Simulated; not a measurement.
# Ca2Ni2Ga4, PBE: a self-consistent calculation at fixed positions

Program: an electronic-structure code (development build), plane waves with its own PAW datasets. The cell is disordered. It was generated, and needn't be a real material.

## Input

Lengths are in Å, energies in eV and positions fractional. Keys for the starting density, mixing and convergence are left out.

```yaml
crystal:
  lattice:
    - [5.832011, -1.004719, -0.229549]
    - [0.132342, 5.500335, 0.232882]
    - [-0.608836, 0.338738, 5.102519]
  atoms:
    - { symbol: Ca, position: [0.069815, 0.876024, 0.057578] }
    - { symbol: Ca, position: [0.730772, 0.428128, 0.779718] }
    - { symbol: Ni, position: [0.573735, 0.201182, 0.270023] }
    - { symbol: Ni, position: [0.606422, 0.74979, 0.19783] }
    - { symbol: Ga, position: [0.971052, 0.099753, 0.505148] }
    - { symbol: Ga, position: [0.38398, 0.00748, 0.672388] }
    - { symbol: Ga, position: [0.3004, 0.5808, 0.497131] }
    - { symbol: Ga, position: [0.216172, 0.399895, 0.047282] }
kpoints:
  mp_grid: { grid: [3, 4, 4], shift: [0.0, 0.5, 0.5] }
magnetization:
  spin_polarized: false
scf:
  occupations: { method: fermi_dirac }
  lower_state_search: "off"
hamiltonian:
  pseudopotentials: { kind: paw }
  xc: pbe
basis:
  ecutwfc: 420
```

## Result

- Free energy: -30445.1157 eV per cell, -3805.6395 eV per atom (its zero depends on the PAW datasets)
- Energy extrapolated to zero smearing: -30445.0337 eV per cell
- Valence electrons: 108
- k-points at the start of the run: 24
- Spin: not polarised

Electrons near each atom are the smooth valence density's integral over a sphere (radii in Å: Ca 1.40, Ni 1.38, Ga 1.40). The spheres may overlap, only waves up to 11 Å⁻¹ are summed, and the values aren't ionic charges.

| Atom | Electrons |
|---|---|
| Ca 1 | 8.57 |
| Ca 2 | 8.50 |
| Ni 3 | 17.41 |
| Ni 4 | 17.26 |
| Ga 5 | 11.95 |
| Ga 6 | 12.00 |
| Ga 7 | 12.03 |
| Ga 8 | 12.01 |

Long-wave Fourier components of the smooth valence density, as its integral over the cell times exp(-iG·r), in electrons:

| h k l | d, Å | Re | Im |
|---|---|---|---|
| 1 0 0 | 5.789 | -19.9 | -5.59 |
| 0 1 0 | 5.428 | 4.86 | -5.55 |
| 0 0 1 | 5.061 | -5.01 | -19.8 |
| 1 -1 0 | 4.251 | 0.97 | 7.99 |
| 1 0 -1 | 4.137 | -8.62 | -12.6 |
| 0 1 1 | 3.864 | -5.69 | 5.81 |
| 1 1 0 | 3.721 | 4.03 | 2.50 |
| 1 -1 -1 | 3.582 | -4.84 | 1.87 |
| 0 1 -1 | 3.558 | -12.4 | 5.86 |
| 1 0 1 | 3.550 | 12.8 | 16.4 |
| 1 1 -1 | 3.060 | -31.4 | -1.04 |
| 1 -1 1 | 3.004 | 19.1 | -13.3 |
| 1 1 1 | 2.940 | 0.00 | 4.78 |
| 2 0 0 | 2.894 | 3.40 | -15.7 |

This state isn't known to be the ground state.
